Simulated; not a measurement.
# Tm2Ni2Ga4, a composed functional: a self-consistent calculation at fixed positions

Program: an electronic-structure code (development build), plane waves with its own PAW datasets. The cell is a known structure type with other elements put in, at an estimated volume. It was generated, and needn't be a real material.

## Input

Lengths are in Å, energies in eV and positions fractional. Keys for the starting density, mixing and convergence are left out.

```yaml
crystal:
  lattice:
    - [4.027186, 0.0, 0.0]
    - [2.013593, -5.142855, 0.0]
    - [0.0, 0.0, -6.906697]
  atoms:
    - { symbol: Tm, position: [0.4421, 0.1158, 0.25] }
    - { symbol: Tm, position: [0.5579, 0.8842, 0.75] }
    - { symbol: Ni, position: [0.2814, 0.4372, 0.75] }
    - { symbol: Ni, position: [0.7186, 0.5628, 0.25] }
    - { symbol: Ga, position: [0.1608, 0.6784, 0.4432] }
    - { symbol: Ga, position: [0.8392, 0.3216, 0.9432] }
    - { symbol: Ga, position: [0.8392, 0.3216, 0.5568] }
    - { symbol: Ga, position: [0.1608, 0.6784, 0.0568] }
kpoints:
  mp_grid: { grid: [5, 4, 3], shift: [0.5, 0.0, 0.5] }
magnetization:
  spin_polarized: false
scf:
  occupations: { method: methfessel_paxton, width: 0.0129 }
hamiltonian:
  pseudopotentials: { kind: paw }
  xc: { exchange: r2scan, correlation: pbe }
basis:
  ecutwfc: 500
```

## Result

- Free energy: -52691.6586 eV per cell, -6586.4573 eV per atom (its zero depends on the PAW datasets)
- Energy extrapolated to zero smearing: -52691.6585 eV per cell
- Valence electrons: 134
- k-points at the start of the run: 31 (the crystal's symmetry wasn't imposed)
- Spin: not polarised

Electrons near each atom are the smooth valence density's integral over a sphere (radii in Å: Tm 1.40, Ni 1.38, Ga 1.40). The spheres may overlap, only waves up to 11 Å⁻¹ are summed, and the values aren't ionic charges.

| Atom | Electrons |
|---|---|
| Tm 1 | 20.84 |
| Tm 2 | 20.84 |
| Ni 3 | 17.91 |
| Ni 4 | 17.91 |
| Ga 5 | 12.21 |
| Ga 6 | 12.21 |
| Ga 7 | 12.21 |
| Ga 8 | 12.21 |

Long-wave Fourier components of the smooth valence density, as its integral over the cell times exp(-iG·r), in electrons:

| h k l | d, Å | Re | Im |
|---|---|---|---|
| 0 1 0 | 5.143 | -20.3 | 0.00 |
| 0 1 1 | 4.125 | 0.73 | 0.00 |
| 0 1 -1 | 4.125 | -0.73 | 0.00 |
| 1 0 0 | 3.750 | -17.2 | 0.00 |
| 1 1 0 | 3.750 | -17.2 | 0.00 |
| 0 0 2 | 3.453 | -33.5 | 0.00 |
| 1 0 1 | 3.296 | 4.93 | 0.00 |
| 1 0 -1 | 3.296 | -4.92 | 0.00 |
| 1 1 1 | 3.296 | -4.93 | 0.00 |
| 1 1 -1 | 3.296 | 4.93 | 0.00 |
| 0 1 2 | 2.867 | -9.85 | 0.00 |
| 0 1 -2 | 2.867 | -9.85 | 0.00 |
| 1 2 0 | 2.611 | -32.5 | 0.00 |
| 1 -1 0 | 2.611 | -32.5 | 0.00 |

This state isn't known to be the ground state.
